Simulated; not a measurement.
# Cr2O2Br2, r2SCAN +U: a self-consistent calculation at fixed positions

Program: an electronic-structure code (development build), plane waves with its own PAW datasets. The cell matches entry 1534386 of the Crystallography Open Database, at 1.048 times its volume per atom.

## Input

Lengths are in Å, energies in eV and positions fractional. Keys for the starting density, mixing and convergence are left out.

```yaml
crystal:
  lattice:
    - [3.924028, 0.0, 0.0]
    - [0.0, 3.283059, 0.0]
    - [0.0, 0.0, 8.492071]
  atoms:
    - { symbol: Cr, position: [0.25, 0.25, 0.102], spin: 3.0 }
    - { symbol: Cr, position: [0.75, 0.75, 0.898], spin: -3.0 }
    - { symbol: O, position: [0.25, 0.75, 0.965] }
    - { symbol: O, position: [0.75, 0.25, 0.035] }
    - { symbol: Br, position: [0.25, 0.75, 0.32] }
    - { symbol: Br, position: [0.75, 0.25, 0.68] }
kpoints:
  mp_grid: { grid: [5, 6, 2], shift: [0.0, 0.5, 0.5] }
magnetization:
  spin_polarized: true
scf:
  occupations: { method: fermi_dirac }
hamiltonian:
  pseudopotentials: { kind: paw }
  xc: r2scan
  hubbard:
    projectors: all-electron-ortho-atomic
    sites: [{ species: Cr, l: d, u_eff: 6.72 }]
    double_counting: amf
basis:
  ecutwfc: 500
```

## Result

- Free energy: -13500.0995 eV per cell, -2250.0166 eV per atom (its zero depends on the PAW datasets)
- Energy extrapolated to zero smearing: -13500.0995 eV per cell
- Valence electrons: 54
- k-points at the start of the run: 30 (the crystal's symmetry wasn't imposed)
- Spin: collinear
- Total spin moment of the cell: about 0.0 μB

Electrons near each atom are the smooth valence density's integral over a sphere (radii in Å: Cr 1.40, O 0.95, Br 1.40). The spheres may overlap, only waves up to 11 Å⁻¹ are summed, and the values aren't ionic charges. The spin moments are the program's own, from other spheres that don't overlap.

| Atom | Electrons | Spin moment, μB |
|---|---|---|
| Cr 1 | 13.54 | 0.61 |
| Cr 2 | 13.54 | -0.61 |
| O 3 | 5.79 | 0.08 |
| O 4 | 5.79 | -0.08 |
| Br 5 | 6.18 | 0.09 |
| Br 6 | 6.18 | -0.09 |

Long-wave Fourier components of the smooth valence density, as its integral over the cell times exp(-iG·r), in electrons:

| h k l | d, Å | Re | Im |
|---|---|---|---|
| 0 0 1 | 8.492 | 26.9 | 0.00 |
| 0 0 2 | 4.246 | 9.90 | 0.00 |
| 1 0 1 | 3.562 | -16.7 | 0.00 |
| 1 0 -1 | 3.562 | 16.7 | 0.00 |
| 0 1 1 | 3.062 | -7.69 | 0.00 |
| 0 1 -1 | 3.062 | 7.69 | 0.00 |
| 1 0 2 | 2.882 | -9.54 | 0.00 |
| 1 0 -2 | 2.882 | 9.54 | 0.00 |
| 0 0 3 | 2.831 | 5.73 | 0.00 |
| 0 1 2 | 2.597 | -22.7 | -0.01 |
| 0 1 -2 | 2.597 | 22.7 | 0.01 |
| 1 1 0 | 2.518 | -4.57 | 0.00 |
| 1 -1 0 | 2.518 | 4.57 | 0.00 |
| 1 1 1 | 2.414 | -6.63 | 0.00 |

This state isn't known to be the ground state.
